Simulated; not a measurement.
# Co4O5FK, PBE: a self-consistent calculation at fixed positions

Program: an electronic-structure code (development build), plane waves with its own PAW datasets. The cell is a known structure type with other elements put in, at an estimated volume. It was generated, and needn't be a real material.

## Input

Lengths are in Å, energies in eV and positions fractional. Keys for the starting density, mixing and convergence are left out.

```yaml
crystal:
  lattice:
    - [3.91236435, 0.0, 0.0]
    - [0.0, 3.91236435, 0.0]
    - [0.0, 0.0, 7.887817]
  atoms:
    - { symbol: Co, position: [0.5, 0.0, 0.0] }
    - { symbol: Co, position: [0.0, 0.5, 0.0] }
    - { symbol: O, position: [0.0, 0.0, 0.0] }
    - { symbol: Co, position: [0.5, 0.5, 0.2396] }
    - { symbol: Co, position: [0.5, 0.5, 0.7604] }
    - { symbol: F, position: [0.5, 0.5, 0.5] }
    - { symbol: O, position: [0.0, 0.5, 0.252] }
    - { symbol: O, position: [0.5, 0.0, 0.252] }
    - { symbol: O, position: [0.0, 0.5, 0.748] }
    - { symbol: O, position: [0.5, 0.0, 0.748] }
    - { symbol: K, position: [0.0, 0.0, 0.5] }
kpoints:
  mp_grid: { grid: [5, 5, 3], shift: [0.5, 0.5, 0.5] }
magnetization:
  spin_polarized: true
scf:
  occupations: { method: gaussian, width: 0.0107 }
hamiltonian:
  pseudopotentials: { kind: paw }
  xc: pbe
basis:
  ecutwfc: 420
```

## Result

- Free energy: -25683.7888 eV per cell, -2334.8899 eV per atom (its zero depends on the PAW datasets)
- Energy extrapolated to zero smearing: -25683.7885 eV per cell
- Valence electrons: 114
- k-points at the start of the run: 12
- Spin: collinear
- Total spin moment of the cell: about 9.8 μB

Electrons near each atom are the smooth valence density's integral over a sphere (radii in Å: Co 1.39, O 0.95, F 0.96, K 1.40). The spheres may overlap, only waves up to 11 Å⁻¹ are summed, and the values aren't ionic charges. The spin moments are the program's own, from other spheres that don't overlap.

| Atom | Electrons | Spin moment, μB |
|---|---|---|
| Co 1 | 17.02 | 1.72 |
| Co 2 | 17.02 | 1.72 |
| O 3 | 5.66 | 0.20 |
| Co 4 | 17.00 | 2.20 |
| Co 5 | 17.00 | 2.20 |
| F 6 | 6.72 | 0.11 |
| O 7 | 5.59 | 0.31 |
| O 8 | 5.59 | 0.31 |
| O 9 | 5.59 | 0.31 |
| O 10 | 5.59 | 0.31 |
| K 11 | 7.89 | 0.01 |

Long-wave Fourier components of the smooth valence density, as its integral over the cell times exp(-iG·r), in electrons:

| h k l | d, Å | Re | Im |
|---|---|---|---|
| 0 0 1 | 7.888 | 24.8 | 0.00 |
| 0 0 2 | 3.944 | -2.49 | 0.00 |
| 0 1 0 | 3.912 | -22.5 | 0.00 |
| 1 0 0 | 3.912 | -22.5 | 0.00 |
| 0 1 1 | 3.505 | 3.05 | 0.00 |
| 0 1 -1 | 3.505 | 3.05 | 0.00 |
| 1 0 1 | 3.505 | 3.05 | 0.00 |
| 1 0 -1 | 3.505 | 3.05 | 0.00 |
| 0 1 2 | 2.777 | 27.0 | 0.00 |
| 0 1 -2 | 2.777 | 27.0 | 0.00 |
| 1 0 2 | 2.777 | 27.0 | 0.00 |
| 1 0 -2 | 2.777 | 27.0 | 0.00 |
| 1 1 0 | 2.767 | -2.60 | 0.00 |
| 1 -1 0 | 2.767 | -2.60 | 0.00 |

This state isn't known to be the ground state.
